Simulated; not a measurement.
# Sr2CuHg6W, r2SCAN0: a self-consistent calculation at fixed positions

Program: an electronic-structure code (development build), plane waves with its own PAW datasets. The cell is a known structure type with other elements put in, at an estimated volume. It was generated, and needn't be a real material.

## Input

Lengths are in Å, energies in eV and positions fractional. Keys for the starting density, mixing and convergence are left out.

```yaml
crystal:
  lattice:
    - [0.0, 6.562277, 0.0]
    - [6.562277, 0.0, 0.0]
    - [3.281138, 3.281138, -5.086097]
  atoms:
    - { symbol: Sr, position: [0.75, 0.25, 0.5] }
    - { symbol: Sr, position: [0.25, 0.75, 0.5] }
    - { symbol: Cu, position: [0.0, 0.0, 0.0] }
    - { symbol: Hg, position: [0.276, 0.276, 0.448] }
    - { symbol: Hg, position: [0.724, 0.724, 0.552] }
    - { symbol: W, position: [0.5, 0.5, 0.0] }
    - { symbol: Hg, position: [0.213, 0.289, 0.0] }
    - { symbol: Hg, position: [0.289, 0.787, 0.0] }
    - { symbol: Hg, position: [0.787, 0.711, 0.0] }
    - { symbol: Hg, position: [0.711, 0.213, 0.0] }
kpoints:
  mp_grid: { grid: [2, 2, 2], shift: [0, 0, 0] }
magnetization:
  spin_polarized: false
scf:
  occupations: { method: fermi_dirac }
hamiltonian:
  pseudopotentials: { kind: paw }
  xc: r2scan0
basis:
  ecutwfc: 500
```

## Result

The hybrid ran on the mesh above. Its free energy and density were then corrected to a 3×3×4 mesh, by adding the change that an r2SCAN run showed between the two meshes.

- Free energy: -107075.2739 eV per cell, -10707.5274 eV per atom (its zero depends on the PAW datasets)
- Valence electrons: 173
- k-points at the start of the run: 4
- Spin: not polarised

Electrons near each atom are the smooth valence density's integral over a sphere (radii in Å: Sr 1.40, Cu 1.40, Hg 1.40, W 1.40). The spheres may overlap, only waves up to 11 Å⁻¹ are summed, and the values aren't ionic charges.

| Atom | Electrons |
|---|---|
| Sr 1 | 8.04 |
| Sr 2 | 8.04 |
| Cu 3 | 19.21 |
| Hg 4 | 18.97 |
| Hg 5 | 18.97 |
| W 6 | 13.79 |
| Hg 7 | 19.01 |
| Hg 8 | 19.01 |
| Hg 9 | 19.01 |
| Hg 10 | 19.01 |

Long-wave Fourier components of the smooth valence density, as its integral over the cell times exp(-iG·r), in electrons:

| h k l | d, Å | Re | Im |
|---|---|---|---|
| 0 1 0 | 5.514 | -0.02 | 0.00 |
| 1 0 0 | 5.514 | -0.02 | 0.00 |
| 1 0 1 | 5.514 | -0.02 | 0.00 |
| 0 0 1 | 5.086 | 49.3 | 0.00 |
| 1 1 1 | 4.640 | 42.7 | 0.00 |
| 1 -1 0 | 4.640 | 42.7 | 0.00 |
| 1 1 0 | 3.428 | 5.18 | 0.00 |
| 1 1 2 | 3.428 | 5.19 | 0.00 |
| 1 -1 1 | 3.428 | 5.18 | 0.00 |
| 1 -1 -1 | 3.428 | 5.18 | 0.00 |
| 0 2 1 | 3.281 | 12.6 | 0.00 |
| 2 0 1 | 3.281 | 12.6 | 0.00 |
| 0 1 2 | 3.012 | 18.8 | 0.00 |
| 0 1 -1 | 3.012 | 18.8 | 0.00 |

This state isn't known to be the ground state.
